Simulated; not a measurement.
# Dy2Si2Hg2, PBE: a self-consistent calculation at fixed positions

Program: an electronic-structure code (development build), plane waves with its own PAW datasets. The cell is a known structure type with other elements put in, then strained and with its atoms displaced. It was generated, and needn't be a real material.

## Input

Lengths are in Å, energies in eV and positions fractional. Keys for the starting density, mixing and convergence are left out.

```yaml
crystal:
  lattice:
    - [2.193341, 3.860234, 0.013252]
    - [-2.221532, 3.87651, 0.025972]
    - [-0.021317, 0.037952, 7.446372]
  atoms:
    - { symbol: Dy, position: [0.018955, 0.997865, 0.977105] }
    - { symbol: Dy, position: [0.943836, 0.016147, 0.484307] }
    - { symbol: Si, position: [0.354278, 0.350844, 0.28204] }
    - { symbol: Si, position: [0.343427, 0.295687, 0.708439] }
    - { symbol: Hg, position: [0.650345, 0.697719, 0.205825] }
    - { symbol: Hg, position: [0.614928, 0.707992, 0.7924] }
kpoints:
  mp_grid: { grid: [5, 5, 3], shift: [0.5, 0.5, 0.0] }
magnetization:
  spin_polarized: false
scf:
  occupations: { method: fermi_dirac }
  lower_state_search: "off"
hamiltonian:
  pseudopotentials: { kind: paw }
  xc: pbe
basis:
  ecutwfc: 420
```

## Result

- Free energy: -50103.6464 eV per cell, -8350.6077 eV per atom (its zero depends on the PAW datasets)
- Energy extrapolated to zero smearing: -50102.8776 eV per cell
- Valence electrons: 88
- k-points at the start of the run: 38
- Spin: not polarised

Electrons near each atom are the smooth valence density's integral over a sphere (radii in Å: Dy 1.40, Si 1.40, Hg 1.40). The spheres may overlap, only waves up to 11 Å⁻¹ are summed, and the values aren't ionic charges.

| Atom | Electrons |
|---|---|
| Dy 1 | 18.02 |
| Dy 2 | 17.98 |
| Si 3 | 3.35 |
| Si 4 | 3.41 |
| Hg 5 | 18.84 |
| Hg 6 | 18.93 |

Long-wave Fourier components of the smooth valence density, as its integral over the cell times exp(-iG·r), in electrons:

| h k l | d, Å | Re | Im |
|---|---|---|---|
| 0 0 1 | 7.446 | 8.27 | 0.83 |
| 1 1 0 | 3.868 | 12.1 | -20.0 |
| 0 1 0 | 3.846 | 19.1 | 23.7 |
| 1 0 0 | 3.822 | 6.42 | 22.1 |
| 0 0 2 | 3.723 | 0.18 | 6.55 |
| 1 1 1 | 3.447 | -1.21 | -10.0 |
| 0 1 1 | 3.431 | -2.10 | 11.3 |
| 1 1 -1 | 3.418 | -5.17 | -13.8 |
| 0 1 -1 | 3.404 | -1.66 | 7.41 |
| 1 0 1 | 3.401 | -1.10 | -1.77 |
| 1 0 -1 | 3.400 | -6.55 | 1.04 |
| 1 1 2 | 2.696 | 32.7 | 23.7 |
| 0 1 2 | 2.689 | 28.9 | -12.4 |
| 1 1 -2 | 2.669 | 32.3 | 10.4 |

This state isn't known to be the ground state.
